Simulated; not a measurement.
# GeCo2, r2SCANh: a self-consistent calculation at fixed positions

Program: an electronic-structure code (development build), plane waves with its own PAW datasets. The cell is a known structure type with other elements put in, then strained and with its atoms displaced. It was generated, and needn't be a real material.

## Input

Lengths are in Å, energies in eV and positions fractional. Keys for the starting density, mixing and convergence are left out.

```yaml
crystal:
  lattice:
    - [0.003249, 2.982717, 2.984076]
    - [2.996019, -0.021743, 3.009068]
    - [2.994429, 3.006119, -0.020154]
  atoms:
    - { symbol: Ge, position: [0.001187, 0.977791, 0.997666] }
    - { symbol: Co, position: [0.263666, 0.300509, 0.165477] }
    - { symbol: Co, position: [0.712129, 0.76802, 0.760942] }
kpoints:
  mp_grid: { grid: [3, 3, 3], shift: [0, 0, 0] }
magnetization:
  spin_polarized: false
scf:
  occupations: { method: fermi_dirac }
hamiltonian:
  pseudopotentials: { kind: paw }
  xc: r2scanh
basis:
  ecutwfc: 500
```

## Result

The hybrid ran on the mesh above. Its free energy and density were then corrected to a 5×5×5 mesh, by adding the change that an r2SCAN run showed between the two meshes.

- Free energy: -14559.5118 eV per cell, -4853.1706 eV per atom (its zero depends on the PAW datasets)
- Valence electrons: 48
- k-points at the start of the run: 14
- Spin: not polarised

Electrons near each atom are the smooth valence density's integral over a sphere (radii in Å: Ge 1.40, Co 1.39). The spheres may overlap, only waves up to 11 Å⁻¹ are summed, and the values aren't ionic charges.

| Atom | Electrons |
|---|---|
| Ge 1 | 13.05 |
| Co 2 | 16.37 |
| Co 3 | 16.36 |

Long-wave Fourier components of the smooth valence density, as its integral over the cell times exp(-iG·r), in electrons:

| h k l | d, Å | Re | Im |
|---|---|---|---|
| 0 1 0 | 3.485 | 7.57 | 2.05 |
| 0 0 1 | 3.482 | 18.2 | 1.98 |
| 1 1 1 | 3.451 | 9.26 | 1.43 |
| 1 0 0 | 3.446 | 5.98 | -0.42 |
| 1 1 0 | 3.006 | -14.5 | 4.68 |
| 1 0 1 | 3.005 | -14.1 | -7.51 |
| 0 1 1 | 2.994 | -15.1 | 1.12 |
| 0 1 -1 | 2.142 | 24.5 | -7.13 |
| 1 2 1 | 2.123 | 27.2 | -0.34 |
| 1 1 2 | 2.121 | 25.6 | 7.28 |
| 1 -1 0 | 2.120 | 26.7 | 4.66 |
| 1 0 -1 | 2.120 | 25.4 | -2.95 |
| 2 1 1 | 2.110 | 27.1 | 4.37 |
| 1 2 0 | 1.820 | 12.3 | -0.37 |

This state isn't known to be the ground state.
